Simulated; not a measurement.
# Ga4Br4Te4, r2SCAN: a self-consistent calculation at fixed positions

Program: an electronic-structure code (development build), plane waves with its own PAW datasets. The cell is a known structure type with other elements put in, then strained and with its atoms displaced. It was generated, and needn't be a real material.

## Input

Lengths are in Å, energies in eV and positions fractional. Keys for the starting density, mixing and convergence are left out.

```yaml
crystal:
  lattice:
    - [6.113547, 0.116001, -0.006378]
    - [0.286751, 14.892153, -0.35195]
    - [-0.004449, -0.099313, 4.227435]
  atoms:
    - { symbol: Ga, position: [0.008074, 0.323517, 0.01975] }
    - { symbol: Ga, position: [0.989282, 0.681491, 0.982974] }
    - { symbol: Ga, position: [0.541738, 0.183778, 0.542613] }
    - { symbol: Ga, position: [0.471687, 0.807295, 0.585013] }
    - { symbol: Br, position: [0.257524, 0.429427, 0.977725] }
    - { symbol: Br, position: [0.719149, 0.569837, 0.068111] }
    - { symbol: Br, position: [0.803311, 0.069884, 0.519496] }
    - { symbol: Br, position: [0.208103, 0.944234, 0.52773] }
    - { symbol: Te, position: [0.296314, 0.168901, 0.998542] }
    - { symbol: Te, position: [0.786887, 0.851518, 0.955143] }
    - { symbol: Te, position: [0.721203, 0.345487, 0.567709] }
    - { symbol: Te, position: [0.258818, 0.67707, 0.484577] }
kpoints:
  mp_grid: { grid: [3, 2, 4], shift: [0.0, 0.5, 0.5] }
magnetization:
  spin_polarized: false
scf:
  occupations: { method: fermi_dirac, width: 0.0764 }
  lower_state_search: "off"
hamiltonian:
  pseudopotentials: { kind: paw }
  xc: r2scan
basis:
  ecutwfc: 500
```

## Result

- Free energy: -54318.0217 eV per cell, -4526.5018 eV per atom (its zero depends on the PAW datasets)
- Energy extrapolated to zero smearing: -54318.0216 eV per cell
- Valence electrons: 144
- k-points at the start of the run: 12
- Spin: not polarised

Electrons near each atom are the smooth valence density's integral over a sphere (radii in Å: Ga 1.40, Br 1.40, Te 1.40). The spheres may overlap, only waves up to 11 Å⁻¹ are summed, and the values aren't ionic charges.

| Atom | Electrons |
|---|---|
| Ga 1 | 11.99 |
| Ga 2 | 11.88 |
| Ga 3 | 12.15 |
| Ga 4 | 11.96 |
| Br 5 | 6.16 |
| Br 6 | 6.05 |
| Br 7 | 6.12 |
| Br 8 | 6.05 |
| Te 9 | 14.13 |
| Te 10 | 14.03 |
| Te 11 | 14.10 |
| Te 12 | 14.22 |

Long-wave Fourier components of the smooth valence density, as its integral over the cell times exp(-iG·r), in electrons:

| h k l | d, Å | Re | Im |
|---|---|---|---|
| 0 1 0 | 14.872 | 0.13 | -0.14 |
| 0 2 0 | 7.436 | -41.4 | 2.35 |
| 1 0 0 | 6.110 | -1.52 | 0.95 |
| 1 1 0 | 5.729 | -8.49 | 6.43 |
| 1 -1 0 | 5.577 | -16.2 | -6.09 |
| 0 3 0 | 4.957 | 2.68 | -3.76 |
| 1 2 0 | 4.812 | -19.8 | 10.1 |
| 1 -2 0 | 4.635 | 29.5 | -1.09 |
| 0 0 1 | 4.224 | 1.93 | 15.2 |
| 0 1 -1 | 4.114 | -6.81 | -6.84 |
| 0 1 1 | 4.014 | -8.79 | 3.32 |
| 1 3 0 | 3.924 | 32.1 | -0.80 |
| 1 -3 0 | 3.780 | 41.3 | -2.45 |
| 0 2 -1 | 3.749 | 10.6 | 10.1 |

This state isn't known to be the ground state.
